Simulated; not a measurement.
# YH2, PBE: a self-consistent calculation at fixed positions

Program: an electronic-structure code (development build), plane waves with its own PAW datasets. The cell matches entry 9009050 of the Crystallography Open Database, at 1.009 times its volume per atom.

## Input

Lengths are in Å, energies in eV and positions fractional. Keys for the starting density, mixing and convergence are left out.

```yaml
crystal:
  lattice:
    - [0.0, 2.607308, 2.607308]
    - [2.607308, 0.0, 2.607308]
    - [2.607308, 2.607308, 0.0]
  atoms:
    - { symbol: "Y", position: [0.0, 0.0, 0.0] }
    - { symbol: H, position: [0.25, 0.25, 0.25] }
    - { symbol: H, position: [0.75, 0.75, 0.75] }
kpoints:
  mp_grid: { grid: [6, 6, 6], shift: [0.0, 0.0, 0.0] }
magnetization:
  spin_polarized: false
scf:
  occupations: { method: cold, width: 0.0141 }
  lower_state_search: "off"
hamiltonian:
  pseudopotentials: { kind: paw }
  xc: pbe
basis:
  ecutwfc: 420
```

## Result

- Free energy: -3882.5508 eV per cell, -1294.1836 eV per atom (its zero depends on the PAW datasets)
- Energy extrapolated to zero smearing: -3882.5507 eV per cell
- Valence electrons: 13
- k-points at the start of the run: 16
- Spin: not polarised

Electrons near each atom are the smooth valence density's integral over a sphere (radii in Å: Y 1.40, H 0.66). The spheres may overlap, only waves up to 11 Å⁻¹ are summed, and the values aren't ionic charges.

| Atom | Electrons |
|---|---|
| Y 1 | 8.89 |
| H 2 | 0.69 |
| H 3 | 0.69 |

Long-wave Fourier components of the smooth valence density, as its integral over the cell times exp(-iG·r), in electrons:

| h k l | d, Å | Re | Im |
|---|---|---|---|
| 0 0 1 | 3.011 | 5.22 | 0.00 |
| 0 1 0 | 3.011 | 5.22 | 0.00 |
| 1 0 0 | 3.011 | 5.22 | 0.00 |
| 1 1 1 | 3.011 | 5.22 | 0.00 |
| 0 1 1 | 2.607 | 3.10 | 0.00 |
| 1 0 1 | 2.607 | 3.10 | 0.00 |
| 1 1 0 | 2.607 | 3.10 | 0.00 |
| 0 1 -1 | 1.844 | 3.25 | 0.00 |
| 1 0 -1 | 1.844 | 3.25 | 0.00 |
| 1 1 2 | 1.844 | 3.25 | 0.00 |
| 1 2 1 | 1.844 | 3.25 | 0.00 |
| 1 -1 0 | 1.844 | 3.25 | 0.00 |
| 2 1 1 | 1.844 | 3.25 | 0.00 |
| 0 1 2 | 1.572 | 1.50 | 0.00 |

This state isn't known to be the ground state.
